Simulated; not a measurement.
# SnLiMgYb, a composed functional: a self-consistent calculation at fixed positions

Program: an electronic-structure code (development build), plane waves with its own PAW datasets. The cell is a known structure type with other elements put in, then strained and with its atoms displaced. It was generated, and needn't be a real material.

## Input

Lengths are in Å, energies in eV and positions fractional. Keys for the starting density, mixing and convergence are left out.

```yaml
crystal:
  lattice:
    - [0.029335, 3.314582, 3.287793]
    - [3.275232, 0.01425, 3.302878]
    - [3.288751, 3.343185, 0.000731]
  atoms:
    - { symbol: Sn, position: [0.937085, 0.966127, 0.049979], spin: 0.0 }
    - { symbol: Li, position: [0.731475, 0.775837, 0.713612], spin: 0.0 }
    - { symbol: Mg, position: [0.534316, 0.574494, 0.417238], spin: 0.0 }
    - { symbol: Yb, position: [0.269085, 0.263308, 0.236213], spin: 1.0 }
kpoints:
  mp_grid: { grid: [3, 3, 3], shift: [0, 0, 0] }
magnetization:
  spin_polarized: true
scf:
  occupations: { method: fermi_dirac }
hamiltonian:
  pseudopotentials: { kind: paw }
  xc:
    exchange: pbe
    correlation: pbe
    exx: { coeff: 0.131, omega: 0.162 }
basis:
  ecutwfc: 420
```

## Result

The hybrid ran on the mesh above. Its free energy and density were then corrected to a 5×5×5 mesh, by adding the change that a PBE run showed between the two meshes.

- Free energy: -21948.2914 eV per cell, -5487.0729 eV per atom (its zero depends on the PAW datasets)
- Valence electrons: 51
- k-points at the start of the run: 14
- Spin: collinear, with every site's spin moment under 0.01 μB

Electrons near each atom are the smooth valence density's integral over a sphere (radii in Å: Sn 1.40, Li 1.40, Mg 1.40, Yb 1.40). The spheres may overlap, only waves up to 11 Å⁻¹ are summed, and the values aren't ionic charges.

| Atom | Electrons |
|---|---|
| Sn 1 | 12.68 |
| Li 2 | 3.01 |
| Mg 3 | 9.26 |
| Yb 4 | 22.52 |

Long-wave Fourier components of the smooth valence density, as its integral over the cell times exp(-iG·r), in electrons:

| h k l | d, Å | Re | Im |
|---|---|---|---|
| 1 1 1 | 3.821 | 4.29 | 20.6 |
| 0 0 1 | 3.820 | 3.68 | -23.4 |
| 0 1 0 | 3.799 | 1.40 | -10.8 |
| 1 0 0 | 3.776 | -1.12 | -10.8 |
| 1 0 1 | 3.321 | -3.36 | 2.87 |
| 1 1 0 | 3.295 | -6.02 | 4.04 |
| 0 1 1 | 3.267 | -3.17 | -0.71 |
| 1 1 2 | 2.345 | 27.6 | 2.29 |
| 0 1 -1 | 2.344 | 24.1 | -5.01 |
| 2 1 1 | 2.334 | 25.6 | -1.08 |
| 1 2 1 | 2.326 | 25.6 | -3.34 |
| 1 0 -1 | 2.314 | 24.3 | -3.14 |
| 1 -1 0 | 2.314 | 27.3 | 2.63 |
| 1 0 2 | 2.007 | 1.31 | 5.32 |

This state isn't known to be the ground state.
